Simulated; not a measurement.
# F8Ge2, a composed functional: a self-consistent calculation at fixed positions

Program: an electronic-structure code (development build), plane waves with its own PAW datasets. The cell is a crystal's, with a point defect. It was generated, and needn't be a real material.

## Input

Lengths are in Å, energies in eV and positions fractional. Keys for the starting density, mixing and convergence are left out.

```yaml
crystal:
  lattice:
    - [-0.087684, 5.960883, 5.400629]
    - [2.733918, -3.123657, 2.799688]
    - [2.577852, 3.001782, -2.765497]
  atoms:
    - { symbol: F, position: [0.16603, 0.220584, 0.179521] }
    - { symbol: F, position: [0.687478, 0.661404, 0.70373] }
    - { symbol: F, position: [0.336652, 0.642105, 0.670153] }
    - { symbol: Ge, position: [0.814811, 0.185947, 0.210502] }
    - { symbol: F, position: [0.99618, 0.984568, 0.655429] }
    - { symbol: F, position: [0.491015, 0.506562, 0.133029] }
    - { symbol: F, position: [0.003927, 0.598691, 0.987417] }
    - { symbol: F, position: [0.499295, 0.184728, 0.543985] }
    - { symbol: F, position: [0.026094, 0.98496, 0.996237] }
    - { symbol: Ge, position: [0.491959, 0.517252, 0.48394] }
kpoints:
  mp_grid: { grid: [3, 4, 4], shift: [0.5, 0.5, 0.0] }
magnetization:
  spin_polarized: false
scf:
  occupations: { method: fermi_dirac, width: 0.0655 }
  lower_state_search: "off"
hamiltonian:
  pseudopotentials: { kind: paw }
  xc: { exchange: r2scan, correlation: pbe }
basis:
  ecutwfc: 500
```

## Result

- Free energy: -15067.8870 eV per cell, -1506.7887 eV per atom (its zero depends on the PAW datasets)
- Energy extrapolated to zero smearing: -15067.8548 eV per cell
- Valence electrons: 84
- k-points at the start of the run: 24
- Spin: not polarised

Electrons near each atom are the smooth valence density's integral over a sphere (radii in Å: F 0.96, Ge 1.40). The spheres may overlap, only waves up to 11 Å⁻¹ are summed, and the values aren't ionic charges.

| Atom | Electrons |
|---|---|
| F 1 | 6.58 |
| F 2 | 6.69 |
| F 3 | 6.95 |
| Ge 4 | 12.11 |
| F 5 | 6.58 |
| F 6 | 6.79 |
| F 7 | 6.57 |
| F 8 | 6.73 |
| F 9 | 6.61 |
| Ge 10 | 15.79 |

Long-wave Fourier components of the smooth valence density, as its integral over the cell times exp(-iG·r), in electrons:

| h k l | d, Å | Re | Im |
|---|---|---|---|
| 1 0 0 | 8.004 | -3.46 | 4.05 |
| 0 1 0 | 4.540 | -9.52 | -5.64 |
| 0 0 1 | 4.386 | -3.40 | -2.97 |
| 0 1 -1 | 4.116 | 28.9 | 0.02 |
| 1 -1 0 | 4.074 | 23.2 | 5.64 |
| 2 0 0 | 4.002 | 23.1 | 3.39 |
| 1 0 1 | 3.904 | 28.8 | -2.04 |
| 1 1 0 | 3.836 | 29.4 | 1.00 |
| 1 -1 1 | 3.813 | 0.95 | 4.33 |
| 1 0 -1 | 3.791 | 21.5 | 2.35 |
| 1 1 -1 | 3.525 | -5.71 | 3.05 |
| 2 -1 0 | 3.112 | -7.53 | -5.70 |
| 2 -1 1 | 3.018 | -14.4 | 6.31 |
| 2 0 1 | 3.009 | -1.81 | 0.29 |

This state isn't known to be the ground state.
